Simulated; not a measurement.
# H2O2VSi2, r2SCAN with spin-orbit coupling: a self-consistent calculation at fixed positions

Program: an electronic-structure code (development build), plane waves with its own PAW datasets. The cell is a known structure type with other elements put in, at an estimated volume. It was generated, and needn't be a real material.

## Input

Lengths are in Å, energies in eV and positions fractional. Keys for the starting density, mixing and convergence are left out.

```yaml
crystal:
  lattice:
    - [1.476352, 2.557116, 0.0]
    - [-1.476352, 2.557116, 0.0]
    - [0.0, 0.0, 31.334469]
  atoms:
    - { symbol: H, position: [0.66667, 0.66666, 0.38513] }
    - { symbol: O, position: [0.66667, 0.66666, 0.41812] }
    - { symbol: V, position: [0.0, 0.0, 0.45845], spin: 2, spin_axis: [-0.34672, 0.91097, 0.22343] }
    - { symbol: O, position: [0.33333, 0.33334, 0.49822] }
    - { symbol: H, position: [0.33333, 0.33334, 0.53131] }
    - { symbol: Si, position: [0.0, 0.0, 0.61768] }
    - { symbol: Si, position: [0.33333, 0.33334, 0.61769] }
kpoints:
  mp_grid: { grid: [7, 7, 1], shift: [0.0, 0.0, 0.5] }
magnetization:
  noncollinear: true
  spin_orbit: true
scf:
  occupations: { method: gaussian, width: 0.0309 }
hamiltonian:
  pseudopotentials: { kind: paw_fr }
  xc: r2scan
basis:
  ecutwfc: 500
```

## Result

- Free energy: -5350.1465 eV per cell, -764.3066 eV per atom (its zero depends on the PAW datasets)
- Energy extrapolated to zero smearing: -5350.1456 eV per cell
- Valence electrons: 35
- k-points at the start of the run: 49
- Spin: spinor wavefunctions
- Total spin moment of the cell: about (-1.0, 2.5, 0.6) μB

Electrons near each atom are the smooth valence density's integral over a sphere (radii in Å: H 0.66, O 0.95, V 1.40, Si 1.40). The spheres may overlap, only waves up to 11 Å⁻¹ are summed, and the values aren't ionic charges. The spin moments are the program's own, under a smooth weight round each atom that overlaps its neighbours', so an atom can show some of a neighbour's spin and they needn't add up to the total.

| Atom | Electrons | Spin moment (x, y, z), μB |
|---|---|---|
| H 1 | 0.89 | -0.02, 0.04, 0.01 |
| O 2 | 5.86 | -0.09, 0.23, 0.06 |
| V 3 | 12.40 | -0.79, 2.07, 0.51 |
| O 4 | 5.86 | -0.09, 0.24, 0.06 |
| H 5 | 0.87 | -0.01, 0.04, 0.01 |
| Si 6 | 5.54 | 0.00, 0.00, 0.00 |
| Si 7 | 5.55 | 0.00, 0.00, 0.00 |

Long-wave Fourier components of the smooth valence density, as its integral over the cell times exp(-iG·r), in electrons:

| h k l | d, Å | Re | Im |
|---|---|---|---|
| 0 0 1 | 31.334 | -31.3 | -1.45 |
| 0 0 2 | 15.667 | 21.8 | 4.50 |
| 0 0 3 | 10.445 | -10.7 | -9.27 |
| 0 0 4 | 7.834 | 2.21 | 14.1 |
| 0 0 5 | 6.267 | 1.66 | -16.7 |
| 0 0 6 | 5.222 | -1.52 | 15.5 |
| 0 0 7 | 4.476 | -0.38 | -11.0 |
| 0 0 8 | 3.917 | 1.82 | 5.14 |
| 0 0 9 | 3.482 | -1.82 | -0.37 |
| 0 0 10 | 3.133 | 0.69 | -1.95 |
| 0 0 11 | 2.849 | 0.63 | 1.92 |
| 0 0 12 | 2.611 | -1.41 | -0.69 |
| 0 1 0 | 2.557 | 3.36 | -0.62 |
| 1 0 0 | 2.557 | 3.36 | -0.62 |

This state isn't known to be the ground state.
